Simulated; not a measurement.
# Si2Se2Hf2, a composed functional: a self-consistent calculation at fixed positions

Program: an electronic-structure code (development build), plane waves with its own PAW datasets. The cell is a known structure type with other elements put in, at an estimated volume. It was generated, and needn't be a real material.

## Input

Lengths are in Å, energies in eV and positions fractional. Keys for the starting density, mixing and convergence are left out.

```yaml
crystal:
  lattice:
    - [3.738686, 0.0, 0.0]
    - [0.0, 3.738686, 0.0]
    - [0.0, 0.0, 8.624563]
  atoms:
    - { symbol: Si, position: [0.0, 0.0, 0.0] }
    - { symbol: Si, position: [0.5, 0.5, 0.0] }
    - { symbol: Se, position: [0.5, 0.0, 0.6219] }
    - { symbol: Se, position: [0.0, 0.5, 0.3781] }
    - { symbol: Hf, position: [0.5, 0.0, 0.2574] }
    - { symbol: Hf, position: [0.0, 0.5, 0.7426] }
kpoints:
  mp_grid: { grid: [5, 5, 2], shift: [0.5, 0.5, 0.0] }
magnetization:
  spin_polarized: false
scf:
  occupations: { method: fermi_dirac, width: 0.0281 }
  lower_state_search: "off"
hamiltonian:
  pseudopotentials: { kind: paw }
  xc: { exchange: r2scan, correlation: pbe }
basis:
  ecutwfc: 500
```

## Result

- Free energy: -43701.6675 eV per cell, -7283.6112 eV per atom (its zero depends on the PAW datasets)
- Energy extrapolated to zero smearing: -43701.6618 eV per cell
- Valence electrons: 92
- k-points at the start of the run: 12
- Spin: not polarised

Electrons near each atom are the smooth valence density's integral over a sphere (radii in Å: Si 1.40, Se 1.40, Hf 1.40). The spheres may overlap, only waves up to 11 Å⁻¹ are summed, and the values aren't ionic charges.

| Atom | Electrons |
|---|---|
| Si 1 | 3.38 |
| Si 2 | 3.38 |
| Se 3 | 15.17 |
| Se 4 | 15.17 |
| Hf 5 | 23.77 |
| Hf 6 | 23.77 |

Long-wave Fourier components of the smooth valence density, as its integral over the cell times exp(-iG·r), in electrons:

| h k l | d, Å | Re | Im |
|---|---|---|---|
| 0 0 1 | 8.625 | -17.2 | 0.00 |
| 0 0 2 | 4.312 | -36.1 | 0.00 |
| 0 1 1 | 3.430 | 0.00 | -21.1 |
| 0 1 -1 | 3.430 | 0.00 | 21.1 |
| 1 0 1 | 3.430 | 0.00 | 21.1 |
| 1 0 -1 | 3.430 | 0.00 | -21.1 |
| 0 0 3 | 2.875 | 20.3 | 0.00 |
| 0 1 2 | 2.825 | 0.00 | -18.0 |
| 0 1 -2 | 2.825 | 0.00 | 18.0 |
| 1 0 2 | 2.825 | 0.00 | 18.0 |
| 1 0 -2 | 2.825 | 0.00 | -18.0 |
| 1 1 0 | 2.644 | -50.2 | 0.00 |
| 1 -1 0 | 2.644 | -50.2 | 0.00 |
| 1 1 1 | 2.528 | 16.4 | 0.00 |

This state isn't known to be the ground state.
